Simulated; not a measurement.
# InAg2Y, r2SCAN: a self-consistent calculation at fixed positions

Program: an electronic-structure code (development build), plane waves with its own PAW datasets. The cell is a known structure type with other elements put in, at an estimated volume, with no exact symmetry. It was generated, and needn't be a real material.

## Input

Lengths are in Å, energies in eV and positions fractional. Keys for the starting density, mixing and convergence are left out.

```yaml
crystal:
  lattice:
    - [0.00144717, 3.50097162, 3.49758828]
    - [3.49453061, 0.00385352, 3.49518094]
    - [3.48818066, 3.49221434, 0.01020347]
  atoms:
    - { symbol: In, position: [0.006376, 0.021089, 0.971326] }
    - { symbol: Ag, position: [0.225044, 0.263825, 0.246675] }
    - { symbol: Ag, position: [0.74121, 0.780446, 0.745173] }
    - { symbol: "Y", position: [0.506481, 0.485626, 0.518878] }
kpoints:
  mp_grid: { grid: [5, 5, 5], shift: [0.5, 0.5, 0.5] }
magnetization:
  spin_polarized: false
scf:
  occupations: { method: fermi_dirac }
  lower_state_search: "off"
hamiltonian:
  pseudopotentials: { kind: paw }
  xc: r2scan
basis:
  ecutwfc: 500
```

## Result

- Free energy: -24680.9774 eV per cell, -6170.2443 eV per atom (its zero depends on the PAW datasets)
- Energy extrapolated to zero smearing: -24680.9565 eV per cell
- Valence electrons: 62
- k-points at the start of the run: 63
- Spin: not polarised

Electrons near each atom are the smooth valence density's integral over a sphere (radii in Å: In 1.40, Ag 1.40, Y 1.40). The spheres may overlap, only waves up to 11 Å⁻¹ are summed, and the values aren't ionic charges.

| Atom | Electrons |
|---|---|
| In 1 | 11.48 |
| Ag 2 | 18.15 |
| Ag 3 | 18.15 |
| Y 4 | 8.85 |

Long-wave Fourier components of the smooth valence density, as the integral over the cell of the density times exp(-iG·r), in electrons:

| h k l | d, Å | Re | Im |
|---|---|---|---|
| 1 1 1 | 4.038 | -0.44 | 0.57 |
| 1 0 0 | 4.036 | 4.01 | 0.08 |
| 0 1 0 | 4.032 | 3.99 | -2.10 |
| 0 0 1 | 4.023 | 2.25 | 2.51 |
| 1 0 1 | 3.495 | -13.2 | -3.47 |
| 1 1 0 | 3.491 | -13.2 | -0.24 |
| 0 1 1 | 3.491 | -13.1 | 3.40 |
| 2 1 1 | 2.474 | 31.3 | 1.45 |
| 1 -1 0 | 2.471 | 30.9 | 5.26 |
| 1 2 1 | 2.471 | 31.1 | -3.78 |
| 1 1 2 | 2.468 | 31.3 | 0.79 |
| 1 0 -1 | 2.466 | 31.2 | 0.68 |
| 0 1 -1 | 2.465 | 30.8 | -4.57 |
| 2 0 1 | 2.109 | 0.28 | 0.73 |

This state isn't known to be the ground state.
